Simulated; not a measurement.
# O5Li5Bi, a composed functional: a self-consistent calculation at fixed positions

Program: an electronic-structure code (development build), plane waves with its own PAW datasets. The cell is strained, with displaced atoms. It was generated, and needn't be a real material.

## Input

Lengths are in Å, energies in eV and positions fractional. Keys for the starting density, mixing and convergence are left out.

```yaml
crystal:
  lattice:
    - [0.005139, 4.067795, -0.042871]
    - [4.725576, -2.027726, 0.020286]
    - [1.882434, 0.060339, -5.483917]
  atoms:
    - { symbol: O, position: [0.506348, 0.987389, 0.928423] }
    - { symbol: O, position: [0.796828, 0.673533, 0.27295] }
    - { symbol: Li, position: [0.271057, 0.552486, 0.343299] }
    - { symbol: Bi, position: [0.013084, 0.999147, 0.983053] }
    - { symbol: Li, position: [0.718618, 0.413039, 0.673789] }
    - { symbol: O, position: [0.17706, 0.337711, 0.635466] }
    - { symbol: Li, position: [0.994739, 0.940538, 0.44144] }
    - { symbol: Li, position: [0.661507, 0.289939, 0.178767] }
    - { symbol: O, position: [0.863128, 0.69202, 0.810398] }
    - { symbol: O, position: [0.109268, 0.258864, 0.147591] }
    - { symbol: Li, position: [0.29552, 0.598195, 0.83067] }
kpoints:
  mp_grid: { grid: [5, 4, 4], shift: [0.0, 0.5, 0.5] }
magnetization:
  spin_polarized: false
scf:
  occupations: { method: fermi_dirac }
  lower_state_search: "off"
hamiltonian:
  pseudopotentials: { kind: paw }
  xc: { exchange: { b88: 0.63, slater: 0.37 }, correlation: pbe }
basis:
  ecutwfc: 420
```

## Result

- Free energy: -16093.8237 eV per cell, -1463.0749 eV per atom (its zero depends on the PAW datasets)
- Energy extrapolated to zero smearing: -16093.8237 eV per cell
- Valence electrons: 60
- k-points at the start of the run: 40
- Spin: not polarised

Electrons near each atom are the smooth valence density's integral over a sphere (radii in Å: O 0.95, Li 1.40, Bi 1.40). The spheres may overlap, only waves up to 11 Å⁻¹ are summed, and the values aren't ionic charges.

| Atom | Electrons |
|---|---|
| O 1 | 5.76 |
| O 2 | 5.81 |
| Li 3 | 4.12 |
| Bi 4 | 14.14 |
| Li 5 | 3.97 |
| O 6 | 5.71 |
| Li 7 | 3.76 |
| Li 8 | 3.31 |
| O 9 | 5.74 |
| O 10 | 5.91 |
| Li 11 | 3.80 |

Long-wave Fourier components of the smooth valence density, as the integral over the cell of the density times exp(-iG·r), in electrons:

| h k l | d, Å | Re | Im |
|---|---|---|---|
| 0 0 1 | 5.482 | 15.3 | 2.46 |
| 0 1 0 | 4.472 | 3.85 | -0.14 |
| 0 1 1 | 4.197 | 13.2 | 0.98 |
| 1 -1 0 | 3.708 | 15.0 | 0.05 |
| 1 0 0 | 3.696 | 15.1 | 0.21 |
| 1 0 1 | 3.309 | 5.44 | -0.34 |
| 1 -1 -1 | 3.251 | 1.60 | 2.15 |
| 0 1 -1 | 3.018 | 14.0 | 0.14 |
| 1 -1 1 | 2.919 | 2.31 | -3.90 |
| 1 0 -1 | 2.868 | 1.16 | 2.46 |
| 0 1 2 | 2.773 | 0.91 | 2.19 |
| 0 0 2 | 2.741 | -1.97 | 2.03 |
| 1 1 1 | 2.459 | -0.50 | -4.12 |
| 1 -2 -1 | 2.442 | 3.10 | 3.24 |

This state isn't known to be the ground state.
